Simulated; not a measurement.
# Lu4P4O16, a composed functional: a self-consistent calculation at fixed positions

Program: an electronic-structure code (development build), plane waves with its own PAW datasets. The cell is strained, with displaced atoms. It was generated, and needn't be a real material.

## Input

Lengths are in Å, energies in eV and positions fractional. Keys for the starting density, mixing and convergence are left out.

```yaml
crystal:
  lattice:
    - [-6.928165, -0.032668, 5.943059]
    - [3.5031, -3.468373, 3.034588]
    - [3.49221, 3.413926, 2.984965]
  atoms:
    - { symbol: Lu, position: [0.065953, 0.326738, 0.789443] }
    - { symbol: Lu, position: [0.565572, 0.810948, 0.324415] }
    - { symbol: Lu, position: [0.442611, 0.195118, 0.67242] }
    - { symbol: Lu, position: [0.934667, 0.690236, 0.181048] }
    - { symbol: P, position: [0.18784, 0.930669, 0.448061] }
    - { symbol: P, position: [0.684136, 0.434115, 0.927155] }
    - { symbol: P, position: [0.304512, 0.569457, 0.048798] }
    - { symbol: P, position: [0.813205, 0.061768, 0.564443] }
    - { symbol: O, position: [0.107593, 0.685019, 0.557368] }
    - { symbol: O, position: [0.613389, 0.188598, 0.035185] }
    - { symbol: O, position: [0.324131, 0.39467, 0.895572] }
    - { symbol: O, position: [0.820463, 0.905761, 0.394335] }
    - { symbol: O, position: [0.104119, 0.054367, 0.176643] }
    - { symbol: O, position: [0.613347, 0.538866, 0.686015] }
    - { symbol: O, position: [0.140597, 0.578862, 0.062869] }
    - { symbol: O, position: [0.646315, 0.07473, 0.583459] }
    - { symbol: O, position: [0.378748, 0.81569, 0.949418] }
    - { symbol: O, position: [0.883239, 0.33761, 0.445202] }
    - { symbol: O, position: [0.35579, 0.908142, 0.449686] }
    - { symbol: O, position: [0.861209, 0.419032, 0.929729] }
    - { symbol: O, position: [0.382547, 0.4629, 0.315362] }
    - { symbol: O, position: [0.893268, 0.973161, 0.822469] }
    - { symbol: O, position: [0.173063, 0.098149, 0.603391] }
    - { symbol: O, position: [0.68102, 0.591958, 0.106903] }
kpoints:
  mp_grid: { grid: [2, 3, 4], shift: [0.0, 0.0, 0.0] }
magnetization:
  spin_polarized: false
scf:
  occupations: { method: fermi_dirac, width: 0.0769 }
  lower_state_search: "off"
hamiltonian:
  pseudopotentials: { kind: paw }
  xc: { exchange: rpbe, correlation: pbe }
basis:
  ecutwfc: 420
```

## Result

- Free energy: -71150.4685 eV per cell, -2964.6029 eV per atom (its zero depends on the PAW datasets)
- Energy extrapolated to zero smearing: -71150.4685 eV per cell
- Valence electrons: 216
- k-points at the start of the run: 14
- Spin: not polarised

Electrons near each atom are the smooth valence density's integral over a sphere (radii in Å: Lu 1.40, P 1.39, O 0.95). The spheres may overlap, only waves up to 11 Å⁻¹ are summed, and the values aren't ionic charges.

| Atom | Electrons |
|---|---|
| Lu 1 | 22.93 |
| Lu 2 | 22.78 |
| Lu 3 | 22.85 |
| Lu 4 | 22.87 |
| P 5 | 9.47 |
| P 6 | 10.15 |
| P 7 | 9.92 |
| P 8 | 9.43 |
| O 9 | 5.98 |
| O 10 | 5.99 |
| O 11 | 5.92 |
| O 12 | 5.96 |
| O 13 | 5.81 |
| O 14 | 6.06 |
| O 15 | 5.96 |
| O 16 | 5.94 |
| O 17 | 5.97 |
| O 18 | 5.86 |
| O 19 | 5.92 |
| O 20 | 5.86 |
| O 21 | 5.90 |
| O 22 | 5.94 |
| O 23 | 5.96 |
| O 24 | 5.92 |

Long-wave Fourier components of the smooth valence density, as its integral over the cell times exp(-iG·r), in electrons:

| h k l | d, Å | Re | Im |
|---|---|---|---|
| 1 0 0 | 9.024 | 0.93 | 1.08 |
| 0 1 0 | 5.529 | -3.51 | 0.17 |
| 0 0 1 | 5.460 | -4.58 | 3.63 |
| 1 -1 0 | 4.902 | -1.61 | 0.16 |
| 1 0 -1 | 4.887 | 0.14 | 0.85 |
| 0 1 1 | 4.561 | 36.3 | 0.54 |
| 1 1 0 | 4.547 | -38.4 | 2.37 |
| 2 0 0 | 4.512 | 37.7 | -1.59 |
| 1 0 1 | 4.482 | 44.4 | 0.98 |
| 1 -1 -1 | 4.343 | 0.81 | 0.69 |
| 1 1 1 | 3.844 | 2.00 | 2.61 |
| 2 0 -1 | 3.657 | -7.34 | 0.44 |
| 2 -1 0 | 3.649 | 0.64 | 1.17 |
| 2 -1 -1 | 3.481 | 96.7 | -0.12 |

This state isn't known to be the ground state.
